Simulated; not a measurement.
# P2Sr2Cu2, r2SCANh: a self-consistent calculation at fixed positions

Program: an electronic-structure code (development build), plane waves with its own PAW datasets. The cell is a known structure type with other elements put in, then strained and with its atoms displaced. It was generated, and needn't be a real material.

## Input

Lengths are in Å, energies in eV and positions fractional. Keys for the starting density, mixing and convergence are left out.

```yaml
crystal:
  lattice:
    - [4.118984, 0.004016, 0.019384]
    - [-2.056014, 3.612361, -0.032756]
    - [0.036183, -0.049712, 7.655227]
  atoms:
    - { symbol: P, position: [0.358592, 0.673682, 0.261434] }
    - { symbol: P, position: [0.621723, 0.301032, 0.754634] }
    - { symbol: Sr, position: [0.019677, 0.034471, 0.021146] }
    - { symbol: Sr, position: [0.020768, 0.99123, 0.508764] }
    - { symbol: Cu, position: [0.301953, 0.613657, 0.776067], spin: 1.0 }
    - { symbol: Cu, position: [0.64893, 0.380242, 0.224036], spin: 1.0 }
kpoints:
  mp_grid: { grid: [3, 3, 1], shift: [0, 0, 0] }
magnetization:
  spin_polarized: true
scf:
  occupations: { method: gaussian, width: 0.0157 }
hamiltonian:
  pseudopotentials: { kind: paw }
  xc: r2scanh
basis:
  ecutwfc: 500
```

## Result

The hybrid ran on the mesh above. Its free energy and density were then corrected to a 5×5×3 mesh, by adding the change that an r2SCAN run showed between the two meshes.

- Free energy: -21893.5387 eV per cell, -3648.9231 eV per atom (its zero depends on the PAW datasets)
- Valence electrons: 68
- k-points at the start of the run: 5
- Spin: collinear, with every site's spin moment under 0.01 μB

Electrons near each atom are the smooth valence density's integral over a sphere (radii in Å: P 1.39, Sr 1.40, Cu 1.40). The spheres may overlap, only waves up to 11 Å⁻¹ are summed, and the values aren't ionic charges.

| Atom | Electrons |
|---|---|
| P 1 | 4.88 |
| P 2 | 4.72 |
| Sr 3 | 8.20 |
| Sr 4 | 8.16 |
| Cu 5 | 18.76 |
| Cu 6 | 18.87 |

Long-wave Fourier components of the smooth valence density, as the integral over the cell of the density times exp(-iG·r), in electrons:

| h k l | d, Å | Re | Im |
|---|---|---|---|
| 0 0 1 | 7.654 | 5.66 | -0.64 |
| 0 0 2 | 3.827 | -24.2 | -1.65 |
| 0 1 0 | 3.614 | -14.2 | -1.51 |
| 1 0 0 | 3.582 | -6.71 | -3.90 |
| 1 -1 0 | 3.575 | 1.23 | -1.51 |
| 0 1 -1 | 3.284 | 12.3 | -1.21 |
| 1 -1 1 | 3.258 | -25.6 | -3.33 |
| 0 1 1 | 3.252 | -19.8 | -2.06 |
| 1 0 1 | 3.246 | 20.7 | 3.33 |
| 1 0 -1 | 3.242 | -25.1 | -3.64 |
| 1 -1 -1 | 3.222 | 23.4 | 5.39 |
| 0 1 -2 | 2.645 | 34.2 | 1.53 |
| 1 -1 2 | 2.632 | 6.47 | -2.23 |
| 1 0 2 | 2.618 | 28.7 | 0.62 |

This state isn't known to be the ground state.
